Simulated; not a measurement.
# Sr2InNbO6, r2SCAN with spin-orbit coupling: a self-consistent calculation at fixed positions

Program: an electronic-structure code (development build), plane waves with its own PAW datasets. The cell is a known structure type with other elements put in, at an estimated volume. It was generated, and needn't be a real material.

## Input

Lengths are in Å, energies in eV and positions fractional. Keys for the starting density, mixing and convergence are left out.

```yaml
crystal:
  lattice:
    - [-2.896081, 2.889468, 4.080363]
    - [2.883255, -2.889468, 4.080363]
    - [2.896081, 2.889468, -4.080363]
  atoms:
    - { symbol: Sr, position: [0.249, 0.751, 0.502] }
    - { symbol: Sr, position: [0.751, 0.249, 0.498] }
    - { symbol: In, position: [0.0, 0.0, 0.0] }
    - { symbol: Nb, position: [0.5, 0.5, 0.0] }
    - { symbol: O, position: [0.251, 0.288, 0.037] }
    - { symbol: O, position: [0.749, 0.712, 0.963] }
    - { symbol: O, position: [0.2023, 0.2323, 0.502] }
    - { symbol: O, position: [0.2697, 0.7677, 0.97] }
    - { symbol: O, position: [0.7977, 0.7677, 0.498] }
    - { symbol: O, position: [0.7303, 0.2323, 0.03] }
kpoints:
  mp_grid: { grid: [4, 4, 5], shift: [0.5, 0.0, 0.5] }
magnetization:
  noncollinear: true
  spin_orbit: true
scf:
  occupations: { method: fermi_dirac }
hamiltonian:
  pseudopotentials: { kind: paw_fr }
  xc: r2scan
basis:
  ecutwfc: 500
```

## Result

- Free energy: -20685.5910 eV per cell, -2068.5591 eV per atom (its zero depends on the PAW datasets)
- Energy extrapolated to zero smearing: -20685.5910 eV per cell
- Valence electrons: 82
- k-points at the start of the run: 40
- Spin: spinor wavefunctions, with every site's spin moment under 0.01 μB

Electrons near each atom are the smooth valence density's integral over a sphere (radii in Å: Sr 1.40, In 1.40, Nb 1.40, O 0.95). The spheres may overlap, only waves up to 11 Å⁻¹ are summed, and the values aren't ionic charges.

| Atom | Electrons |
|---|---|
| Sr 1 | 8.00 |
| Sr 2 | 8.00 |
| In 3 | 12.04 |
| Nb 4 | 11.57 |
| O 5 | 5.75 |
| O 6 | 5.75 |
| O 7 | 5.75 |
| O 8 | 5.75 |
| O 9 | 5.75 |
| O 10 | 5.75 |

Long-wave Fourier components of the smooth valence density, as the integral over the cell of the density times exp(-iG·r), in electrons:

| h k l | d, Å | Re | Im |
|---|---|---|---|
| 1 0 -1 | 4.720 | -4.02 | 0.00 |
| 0 1 -1 | 4.716 | 2.51 | 0.00 |
| 1 0 0 | 4.716 | 2.51 | 0.00 |
| 0 1 0 | 4.713 | 0.51 | 0.00 |
| 0 0 1 | 4.087 | 15.5 | 0.00 |
| 1 -1 0 | 4.087 | 15.5 | 0.00 |
| 1 1 -1 | 4.080 | 14.1 | 0.00 |
| 1 -1 -1 | 2.890 | 12.9 | 0.00 |
| 1 -1 1 | 2.889 | 13.8 | 0.00 |
| 1 1 -2 | 2.889 | 13.0 | 0.00 |
| 2 0 -1 | 2.889 | 13.0 | 0.00 |
| 0 2 -1 | 2.886 | 14.3 | 0.00 |
| 1 1 0 | 2.886 | 14.3 | 0.00 |
| 1 0 -2 | 2.465 | 3.57 | 0.00 |

This state isn't known to be the ground state.
